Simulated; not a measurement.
# Sb4Ag2Nd2, r2SCAN: a self-consistent calculation at fixed positions

Program: an electronic-structure code (development build), plane waves with its own PAW datasets. The cell is a known structure type with other elements put in, at an estimated volume. It was generated, and needn't be a real material.

## Input

Lengths are in Å, energies in eV and positions fractional. Keys for the starting density, mixing and convergence are left out.

```yaml
crystal:
  lattice:
    - [4.224579, 0.0, 0.0]
    - [0.0, 4.266171, 0.0]
    - [0.0, 0.0, 11.05734]
  atoms:
    - { symbol: Sb, position: [0.25, 0.25, 0.1793] }
    - { symbol: Sb, position: [0.75, 0.75, 0.8207] }
    - { symbol: Ag, position: [0.25, 0.75, 0.0001] }
    - { symbol: Ag, position: [0.75, 0.25, 0.9999] }
    - { symbol: Nd, position: [0.25, 0.25, 0.7301] }
    - { symbol: Nd, position: [0.75, 0.75, 0.2699] }
    - { symbol: Sb, position: [0.25, 0.75, 0.4955] }
    - { symbol: Sb, position: [0.75, 0.25, 0.5045] }
kpoints:
  mp_grid: { grid: [4, 4, 2], shift: [0.0, 0.5, 0.0] }
magnetization:
  spin_polarized: false
scf:
  occupations: { method: fermi_dirac }
  lower_state_search: standard
hamiltonian:
  pseudopotentials: { kind: paw }
  xc: r2scan
basis:
  ecutwfc: 500
```

## Result

- Free energy: -55895.2300 eV per cell, -6986.9038 eV per atom (its zero depends on the PAW datasets)
- Energy extrapolated to zero smearing: -55894.8675 eV per cell
- Valence electrons: 126
- k-points at the start of the run: 16 (the crystal's symmetry wasn't imposed)
- Spin: not polarised

Electrons near each atom are the smooth valence density's integral over a sphere (radii in Å: Sb 1.40, Ag 1.40, Nd 1.40). The spheres may overlap, only waves up to 11 Å⁻¹ are summed, and the values aren't ionic charges.

| Atom | Electrons |
|---|---|
| Sb 1 | 13.26 |
| Sb 2 | 13.26 |
| Ag 3 | 18.07 |
| Ag 4 | 18.07 |
| Nd 5 | 11.52 |
| Nd 6 | 11.52 |
| Sb 7 | 13.18 |
| Sb 8 | 13.18 |

Long-wave Fourier components of the smooth valence density, as its integral over the cell times exp(-iG·r), in electrons:

| h k l | d, Å | Re | Im |
|---|---|---|---|
| 0 0 1 | 11.057 | 17.2 | 0.00 |
| 0 0 2 | 5.529 | 21.5 | 0.00 |
| 0 1 1 | 3.980 | -1.74 | 0.00 |
| 0 1 -1 | 3.980 | 1.74 | 0.00 |
| 1 0 1 | 3.946 | -3.07 | 0.00 |
| 1 0 -1 | 3.946 | 3.07 | 0.00 |
| 0 0 3 | 3.686 | -5.92 | 0.00 |
| 0 1 2 | 3.377 | -20.0 | 0.00 |
| 0 1 -2 | 3.377 | 20.0 | 0.00 |
| 1 0 2 | 3.357 | -17.7 | 0.00 |
| 1 0 -2 | 3.357 | 17.7 | 0.00 |
| 1 1 0 | 3.002 | 12.5 | 0.00 |
| 1 -1 0 | 3.002 | -12.4 | 0.00 |
| 1 1 1 | 2.897 | 1.52 | 0.00 |

This state isn't known to be the ground state.
